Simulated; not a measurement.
# Fe2S2, PBE: a self-consistent calculation at fixed positions

Program: an electronic-structure code (development build), plane waves with its own PAW datasets. The cell is a known structure type with other elements put in, at an estimated volume. It was generated, and needn't be a real material.

## Input

Lengths are in Å, energies in eV and positions fractional. Keys for the starting density, mixing and convergence are left out.

```yaml
crystal:
  lattice:
    - [1.808925, 3.133148, 0.0]
    - [-1.808925, 3.133148, 0.0]
    - [0.0, 0.0, 4.895115]
  atoms:
    - { symbol: Fe, position: [0.0, 0.0, 0.0] }
    - { symbol: Fe, position: [0.0, 0.0, 0.5] }
    - { symbol: S, position: [0.33333, 0.33334, 0.25] }
    - { symbol: S, position: [0.66666, 0.66667, 0.75] }
kpoints:
  mp_grid: { grid: [6, 6, 4], shift: [0.0, 0.0, 0.0] }
magnetization:
  spin_polarized: false
scf:
  occupations: { method: methfessel_paxton, width: 0.2873 }
  lower_state_search: "off"
hamiltonian:
  pseudopotentials: { kind: paw }
  xc: pbe
basis:
  ecutwfc: 420
```

## Result

- Free energy: -10765.4550 eV per cell, -2691.3637 eV per atom (its zero depends on the PAW datasets)
- Energy extrapolated to zero smearing: -10765.4518 eV per cell
- Valence electrons: 44
- k-points at the start of the run: 21
- Spin: not polarised

Electrons near each atom are the smooth valence density's integral over a sphere (radii in Å: Fe 1.40, S 1.32). The spheres may overlap, only waves up to 11 Å⁻¹ are summed, and the values aren't ionic charges.

| Atom | Electrons |
|---|---|
| Fe 1 | 15.95 |
| Fe 2 | 15.95 |
| S 3 | 5.46 |
| S 4 | 5.46 |

Long-wave Fourier components of the smooth valence density, as its integral over the cell times exp(-iG·r), in electrons:

| h k l | d, Å | Re | Im |
|---|---|---|---|
| 0 1 0 | 3.133 | 20.7 | 0.00 |
| 1 0 0 | 3.133 | 20.7 | 0.00 |
| 1 1 0 | 3.133 | 20.7 | 0.00 |
| 0 1 1 | 2.639 | -3.43 | 0.00 |
| 0 1 -1 | 2.639 | 3.43 | 0.00 |
| 1 0 1 | 2.639 | -3.43 | 0.00 |
| 1 0 -1 | 2.639 | 3.43 | 0.00 |
| 1 1 1 | 2.639 | 3.43 | 0.00 |
| 1 1 -1 | 2.639 | -3.43 | 0.00 |
| 0 0 2 | 2.448 | 16.7 | 0.00 |
| 0 1 2 | 1.929 | 16.8 | 0.00 |
| 0 1 -2 | 1.929 | 16.8 | 0.00 |
| 1 0 2 | 1.929 | 16.8 | 0.00 |
| 1 0 -2 | 1.929 | 16.8 | 0.00 |

This state isn't known to be the ground state.
